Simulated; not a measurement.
# Ba2Sb2Li2Lu2Si2Au2, r2SCAN: a self-consistent calculation at fixed positions

Program: an electronic-structure code (development build), plane waves with its own PAW datasets. The cell is a stack of two films. It was generated, and needn't be a real material.

## Input

Lengths are in Å, energies in eV and positions fractional. Keys for the starting density, mixing and convergence are left out.

```yaml
crystal:
  lattice:
    - [4.612938, 0.012562, -0.060857]
    - [-0.022155, -8.081145, 0.107473]
    - [-0.117594, -0.117745, 8.849248]
  atoms:
    - { symbol: Ba, position: [0.82874, 0.508659, 0.303427] }
    - { symbol: Ba, position: [0.786904, 0.032053, 0.293962] }
    - { symbol: Sb, position: [0.284846, 0.73404, 0.449295] }
    - { symbol: Sb, position: [0.298476, 0.329481, 0.100877] }
    - { symbol: Li, position: [0.253286, 0.73568, 0.091788] }
    - { symbol: Li, position: [0.287338, 0.270252, 0.478871] }
    - { symbol: Lu, position: [0.728552, 0.005078, 0.90523] }
    - { symbol: Lu, position: [0.672236, 0.514246, 0.888903] }
    - { symbol: Si, position: [0.201493, 0.753019, 0.792861] }
    - { symbol: Si, position: [0.22959, 0.320156, 0.792736] }
    - { symbol: Au, position: [0.687788, 0.826082, 0.657722] }
    - { symbol: Au, position: [0.747318, 0.270437, 0.646101] }
kpoints:
  mp_grid: { grid: [4, 3, 2], shift: [0.5, 0.5, 0.0] }
magnetization:
  spin_polarized: false
scf:
  occupations: { method: fermi_dirac, width: 0.0121 }
  lower_state_search: "off"
hamiltonian:
  pseudopotentials: { kind: paw }
  xc: r2scan
basis:
  ecutwfc: 500
```

## Result

- Free energy: -82433.3071 eV per cell, -6869.4423 eV per atom (its zero depends on the PAW datasets)
- Energy extrapolated to zero smearing: -82433.3054 eV per cell
- Valence electrons: 152
- k-points at the start of the run: 12
- Spin: not polarised

Electrons near each atom are the smooth valence density's integral over a sphere (radii in Å: Ba 1.40, Sb 1.40, Li 1.40, Lu 1.40, Si 1.40, Au 1.40). The spheres may overlap, only waves up to 11 Å⁻¹ are summed, and the values aren't ionic charges.

| Atom | Electrons |
|---|---|
| Ba 1 | 7.47 |
| Ba 2 | 7.37 |
| Sb 3 | 13.20 |
| Sb 4 | 13.23 |
| Li 5 | 2.58 |
| Li 6 | 2.62 |
| Lu 7 | 22.71 |
| Lu 8 | 22.82 |
| Si 9 | 3.06 |
| Si 10 | 3.18 |
| Au 11 | 17.94 |
| Au 12 | 17.88 |

Long-wave Fourier components of the smooth valence density, as its integral over the cell times exp(-iG·r), in electrons:

| h k l | d, Å | Re | Im |
|---|---|---|---|
| 0 0 1 | 8.845 | 11.1 | 33.5 |
| 0 1 0 | 8.079 | -4.24 | 0.27 |
| 0 1 1 | 6.045 | -7.97 | -7.37 |
| 0 1 -1 | 5.888 | -2.04 | -19.5 |
| 1 0 0 | 4.612 | -20.1 | 47.7 |
| 0 0 2 | 4.422 | 3.74 | 14.0 |
| 1 0 -1 | 4.134 | 35.9 | 23.7 |
| 1 0 1 | 4.046 | -49.9 | -0.70 |
| 0 2 0 | 4.040 | 2.79 | 17.0 |
| 1 -1 0 | 4.014 | 0.65 | 18.2 |
| 1 1 0 | 3.997 | 8.57 | 10.0 |
| 0 1 2 | 3.923 | -16.8 | 2.06 |
| 0 1 -2 | 3.837 | 15.4 | 5.79 |
| 0 2 1 | 3.712 | 35.9 | -0.15 |

This state isn't known to be the ground state.
